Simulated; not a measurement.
# Cu4Ag4S4, r2SCAN: a self-consistent calculation at fixed positions

Program: an electronic-structure code (development build), plane waves with its own PAW datasets. The cell is strained, with displaced atoms. It was generated, and needn't be a real material.

## Input

Lengths are in Å, energies in eV and positions fractional. Keys for the starting density, mixing and convergence are left out.

```yaml
crystal:
  lattice:
    - [3.998088, 0.003691, 0.021294]
    - [0.006017, 6.332764, 0.018007]
    - [0.041685, 0.021624, 7.597761]
  atoms:
    - { symbol: Cu, position: [0.994712, 0.567312, 0.730485] }
    - { symbol: Cu, position: [0.034347, 0.441466, 0.23602] }
    - { symbol: Cu, position: [0.50165, 0.089971, 0.753231] }
    - { symbol: Cu, position: [0.527591, 0.959522, 0.240183] }
    - { symbol: Ag, position: [0.000106, 0.938453, 0.501348] }
    - { symbol: Ag, position: [0.003059, 0.06156, 0.988139] }
    - { symbol: Ag, position: [0.518352, 0.404191, 0.934327] }
    - { symbol: Ag, position: [0.544235, 0.574531, 0.471015] }
    - { symbol: S, position: [0.015497, 0.225185, 0.729104] }
    - { symbol: S, position: [0.995988, 0.813902, 0.210575] }
    - { symbol: S, position: [0.490279, 0.728582, 0.774962] }
    - { symbol: S, position: [0.521432, 0.28737, 0.278884] }
kpoints:
  mp_grid: { grid: [5, 3, 3], shift: [0.5, 0.5, 0.0] }
magnetization:
  spin_polarized: false
scf:
  occupations: { method: cold, width: 0.0392 }
  lower_state_search: "off"
hamiltonian:
  pseudopotentials: { kind: paw }
  xc: r2scan
basis:
  ecutwfc: 500
```

## Result

- Free energy: -60564.4944 eV per cell, -5047.0412 eV per atom (its zero depends on the PAW datasets)
- Energy extrapolated to zero smearing: -60564.4944 eV per cell
- Valence electrons: 176
- k-points at the start of the run: 23
- Spin: not polarised

Electrons near each atom are the smooth valence density's integral over a sphere (radii in Å: Cu 1.40, Ag 1.40, S 1.32). The spheres may overlap, only waves up to 11 Å⁻¹ are summed, and the values aren't ionic charges.

| Atom | Electrons |
|---|---|
| Cu 1 | 18.94 |
| Cu 2 | 18.73 |
| Cu 3 | 19.10 |
| Cu 4 | 19.12 |
| Ag 5 | 18.14 |
| Ag 6 | 18.43 |
| Ag 7 | 18.23 |
| Ag 8 | 18.17 |
| S 9 | 5.86 |
| S 10 | 5.75 |
| S 11 | 5.57 |
| S 12 | 5.70 |

Long-wave Fourier components of the smooth valence density, as the integral over the cell of the density times exp(-iG·r), in electrons:

| h k l | d, Å | Re | Im |
|---|---|---|---|
| 0 0 1 | 7.597 | 0.09 | 5.41 |
| 0 1 0 | 6.333 | 2.60 | -6.33 |
| 0 1 1 | 4.878 | 9.55 | -29.5 |
| 0 1 -1 | 4.851 | -1.23 | -22.0 |
| 1 0 0 | 3.998 | 0.51 | 5.55 |
| 0 0 2 | 3.799 | -24.0 | 9.57 |
| 1 0 1 | 3.554 | -1.14 | -4.76 |
| 1 0 -1 | 3.522 | -0.75 | -0.85 |
| 1 1 0 | 3.383 | -7.04 | 7.14 |
| 1 -1 0 | 3.378 | -1.75 | -6.49 |
| 0 1 2 | 3.266 | 11.8 | -2.59 |
| 0 1 -2 | 3.249 | -0.75 | 11.7 |
| 0 2 0 | 3.166 | 61.5 | -3.99 |
| 1 1 1 | 3.105 | -9.89 | 9.42 |

This state isn't known to be the ground state.
